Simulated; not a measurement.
# Y2BaNiO5, PBE +U: a self-consistent calculation at fixed positions

Program: an electronic-structure code (development build), plane waves with its own PAW datasets. The cell matches entry 1001501 of the Crystallography Open Database, at 0.972 times its volume per atom.

## Input

Lengths are in Å, energies in eV and positions fractional. Keys for the starting density, mixing and convergence are left out.

```yaml
crystal:
  lattice:
    - [-1.8619496, 2.85333872, 5.61506557]
    - [1.8619496, -2.85333872, 5.61506557]
    - [1.8619496, 2.85333872, -5.61506557]
  atoms:
    - { symbol: "Y", position: [0.7022, 0.2022, 0.5] }
    - { symbol: "Y", position: [0.2978, 0.7978, 0.5] }
    - { symbol: Ba, position: [0.0, 0.0, 0.0] }
    - { symbol: Ni, position: [0.5, 0.5, 0.0] }
    - { symbol: O, position: [0.1103, 0.3504, 0.7599] }
    - { symbol: O, position: [0.5905, 0.3504, 0.2401] }
    - { symbol: O, position: [0.8897, 0.6496, 0.2401] }
    - { symbol: O, position: [0.4095, 0.6496, 0.7599] }
    - { symbol: O, position: [0.5, 0.0, 0.5] }
kpoints:
  mp_grid: { grid: [4, 5, 6], shift: [0.0, 0.5, 0.5] }
magnetization:
  spin_polarized: true
scf:
  occupations: { method: fermi_dirac }
hamiltonian:
  pseudopotentials: { kind: paw }
  xc: pbe
  hubbard:
    projectors: all-electron-ortho-atomic
    sites: [{ species: Ni, l: d, u_eff: 2.55 }]
basis:
  ecutwfc: 420
```

## Result

- Free energy: -22334.8812 eV per cell, -2481.6535 eV per atom (its zero depends on the PAW datasets)
- Energy extrapolated to zero smearing: -22334.8809 eV per cell
- Valence electrons: 80
- k-points at the start of the run: 60
- Spin: collinear
- Total spin moment of the cell: about 2.0 μB

Electrons near each atom are the smooth valence density's integral over a sphere (radii in Å: Y 1.40, Ba 1.40, Ni 1.38, O 0.95). The spheres may overlap, only waves up to 11 Å⁻¹ are summed, and the values aren't ionic charges. The spin moments are the program's own, from other spheres that don't overlap.

| Atom | Electrons | Spin moment, μB |
|---|---|---|
| Y 1 | 9.11 | 0.01 |
| Y 2 | 9.11 | 0.01 |
| Ba 3 | 7.37 | 0.00 |
| Ni 4 | 18.13 | 1.54 |
| O 5 | 5.69 | 0.07 |
| O 6 | 5.69 | 0.07 |
| O 7 | 5.69 | 0.07 |
| O 8 | 5.69 | 0.07 |
| O 9 | 5.84 | 0.07 |

Eigenvalues of the Hubbard occupation matrices (spin up; spin down):

- Ni 4 3d: 0.98 0.99 0.99 1.00 1.00; 0.19 0.23 0.98 0.98 0.99

Long-wave Fourier components of the smooth valence density, as its integral over the cell times exp(-iG·r), in electrons:

| h k l | d, Å | Re | Im |
|---|---|---|---|
| 1 1 -1 | 5.615 | 8.12 | 0.00 |
| 0 1 -1 | 5.088 | -20.6 | 0.00 |
| 1 0 0 | 5.088 | -20.6 | 0.00 |
| 0 1 0 | 3.535 | -13.1 | 0.00 |
| 1 0 -1 | 3.535 | -13.1 | 0.00 |
| 1 2 -2 | 3.130 | -4.85 | 0.00 |
| 2 1 -1 | 3.130 | -4.85 | 0.00 |
| 0 0 1 | 3.119 | 2.68 | 0.00 |
| 1 -1 0 | 3.119 | 2.68 | 0.00 |
| 1 -1 1 | 2.853 | 13.1 | 0.00 |
| 2 2 -2 | 2.808 | 9.79 | 0.00 |
| 0 2 -1 | 2.726 | 19.0 | 0.00 |
| 1 1 0 | 2.726 | 19.0 | 0.00 |
| 1 1 -2 | 2.726 | 19.0 | 0.00 |

This state isn't known to be the ground state.
